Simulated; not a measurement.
# BaVO3, r2SCAN50: a self-consistent calculation at fixed positions

Program: an electronic-structure code (development build), plane waves with its own PAW datasets. The cell is a known structure type with other elements put in, at an estimated volume. It was generated, and needn't be a real material.

## Input

Lengths are in Å, energies in eV and positions fractional. Keys for the starting density, mixing and convergence are left out.

```yaml
crystal:
  lattice:
    - [4.039641, 0.0, 0.0]
    - [0.0, 4.039641, 0.0]
    - [0.0, 0.0, 4.039641]
  atoms:
    - { symbol: Ba, position: [0.5, 0.5, 0.5] }
    - { symbol: V, position: [0.0, 0.0, 0.0], spin: 2.0 }
    - { symbol: O, position: [0.5, 0.0, 0.0] }
    - { symbol: O, position: [0.0, 0.5, 0.0] }
    - { symbol: O, position: [0.0, 0.0, 0.5] }
kpoints:
  mp_grid: { grid: [3, 3, 3], shift: [0, 0, 0] }
magnetization:
  spin_polarized: true
scf:
  occupations: { method: gaussian, width: 0.0112 }
hamiltonian:
  pseudopotentials: { kind: paw }
  xc: r2scan50
basis:
  ecutwfc: 500
```

## Result

The hybrid ran on the mesh above. Its free energy and density were then corrected to a 5×5×5 mesh, by adding the change that an r2SCAN run showed between the two meshes.

- Free energy: -10588.4343 eV per cell, -2117.6869 eV per atom (its zero depends on the PAW datasets)
- Valence electrons: 41
- Spin: collinear
- Total spin moment of the cell: about 1.1 μB

Electrons near each atom are the smooth valence density's integral over a sphere (radii in Å: Ba 1.40, V 1.40, O 0.95). The spheres may overlap, only waves up to 11 Å⁻¹ are summed, and the values aren't ionic charges. The spin moments are the program's own, from other spheres that don't overlap.

| Atom | Electrons | Spin moment, μB |
|---|---|---|
| Ba 1 | 7.38 | 0.00 |
| V 2 | 12.40 | 0.88 |
| O 3 | 5.75 | -0.01 |
| O 4 | 5.75 | -0.01 |
| O 5 | 5.76 | -0.01 |

Long-wave Fourier components of the smooth valence density, as its integral over the cell times exp(-iG·r), in electrons:

| h k l | d, Å | Re | Im |
|---|---|---|---|
| 0 0 1 | 4.040 | 9.44 | 0.00 |
| 0 1 0 | 4.040 | 9.47 | 0.00 |
| 1 0 0 | 4.040 | 9.47 | 0.00 |
| 0 1 1 | 2.857 | 6.40 | 0.00 |
| 0 1 -1 | 2.857 | 6.32 | 0.00 |
| 1 0 1 | 2.857 | 6.32 | 0.00 |
| 1 0 -1 | 2.857 | 6.40 | 0.00 |
| 1 1 0 | 2.857 | 6.43 | 0.00 |
| 1 -1 0 | 2.857 | 6.32 | 0.00 |
| 1 1 1 | 2.332 | -6.38 | 0.00 |
| 1 1 -1 | 2.332 | -6.38 | 0.00 |
| 1 -1 1 | 2.332 | -6.49 | 0.00 |
| 1 -1 -1 | 2.332 | -6.39 | 0.00 |
| 0 0 2 | 2.020 | 15.8 | 0.00 |

This state isn't known to be the ground state. A hybrid can settle in a wrong state on a partly filled d or f shell, so these values are doubtful.
